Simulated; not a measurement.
# Lu2V2O8, PBE: a self-consistent calculation at fixed positions

Program: an electronic-structure code (development build), plane waves with its own PAW datasets. The cell is disordered. It was generated, and needn't be a real material.

## Input

Lengths are in Å, energies in eV and positions fractional. Keys for the starting density, mixing and convergence are left out.

```yaml
crystal:
  lattice:
    - [5.753835, 0.378512, -0.580884]
    - [-0.218272, 5.777802, -0.581301]
    - [0.174272, 0.369212, 5.189301]
  atoms:
    - { symbol: Lu, position: [0.18754, 0.765682, 0.378071] }
    - { symbol: Lu, position: [0.894416, 0.281781, 0.471436] }
    - { symbol: V, position: [0.661706, 0.700048, 0.082432] }
    - { symbol: V, position: [0.21177, 0.128155, 0.951153] }
    - { symbol: O, position: [0.328556, 0.327367, 0.361389] }
    - { symbol: O, position: [0.565853, 0.346573, 0.789061] }
    - { symbol: O, position: [0.276586, 0.461143, 0.721068] }
    - { symbol: O, position: [0.8442, 0.333983, 0.971528] }
    - { symbol: O, position: [0.586062, 0.615596, 0.62348] }
    - { symbol: O, position: [0.454606, 0.112547, 0.582085] }
    - { symbol: O, position: [0.836783, 0.981931, 0.835565] }
    - { symbol: O, position: [0.567163, 0.267024, 0.119098] }
kpoints:
  mp_grid: { grid: [3, 3, 4], shift: [0.0, 0.0, 0.5] }
magnetization:
  spin_polarized: false
scf:
  occupations: { method: fermi_dirac }
  lower_state_search: "off"
hamiltonian:
  pseudopotentials: { kind: paw }
  xc: pbe
basis:
  ecutwfc: 420
```

## Result

- Free energy: -39805.7657 eV per cell, -3317.1471 eV per atom (its zero depends on the PAW datasets)
- Energy extrapolated to zero smearing: -39805.4994 eV per cell
- Valence electrons: 124
- k-points at the start of the run: 18
- Spin: not polarised

Electrons near each atom are the smooth valence density's integral over a sphere (radii in Å: Lu 1.40, V 1.40, O 0.95). The spheres may overlap, only waves up to 11 Å⁻¹ are summed, and the values aren't ionic charges.

| Atom | Electrons |
|---|---|
| Lu 1 | 22.63 |
| Lu 2 | 22.61 |
| V 3 | 11.48 |
| V 4 | 11.63 |
| O 5 | 5.38 |
| O 6 | 5.37 |
| O 7 | 5.43 |
| O 8 | 5.45 |
| O 9 | 5.38 |
| O 10 | 5.37 |
| O 11 | 5.38 |
| O 12 | 5.41 |

Long-wave Fourier components of the smooth valence density, as its integral over the cell times exp(-iG·r), in electrons:

| h k l | d, Å | Re | Im |
|---|---|---|---|
| 0 1 0 | 5.805 | -6.71 | -17.2 |
| 1 0 0 | 5.781 | 4.87 | -3.32 |
| 0 0 1 | 5.193 | -16.3 | -5.86 |
| 1 1 0 | 4.171 | 20.9 | -14.4 |
| 1 -1 0 | 4.024 | -7.63 | -2.85 |
| 1 0 -1 | 3.986 | -5.94 | 18.2 |
| 0 1 -1 | 3.926 | -7.43 | 0.45 |
| 0 1 1 | 3.817 | 21.2 | 1.67 |
| 1 0 1 | 3.751 | -21.7 | 3.04 |
| 1 1 -1 | 3.359 | -17.5 | 6.44 |
| 1 -1 -1 | 3.217 | 37.2 | -22.8 |
| 1 1 1 | 3.155 | -21.5 | -8.19 |
| 1 -1 1 | 3.146 | 24.0 | 7.18 |
| 0 2 0 | 2.902 | -39.6 | 3.52 |

This state isn't known to be the ground state.
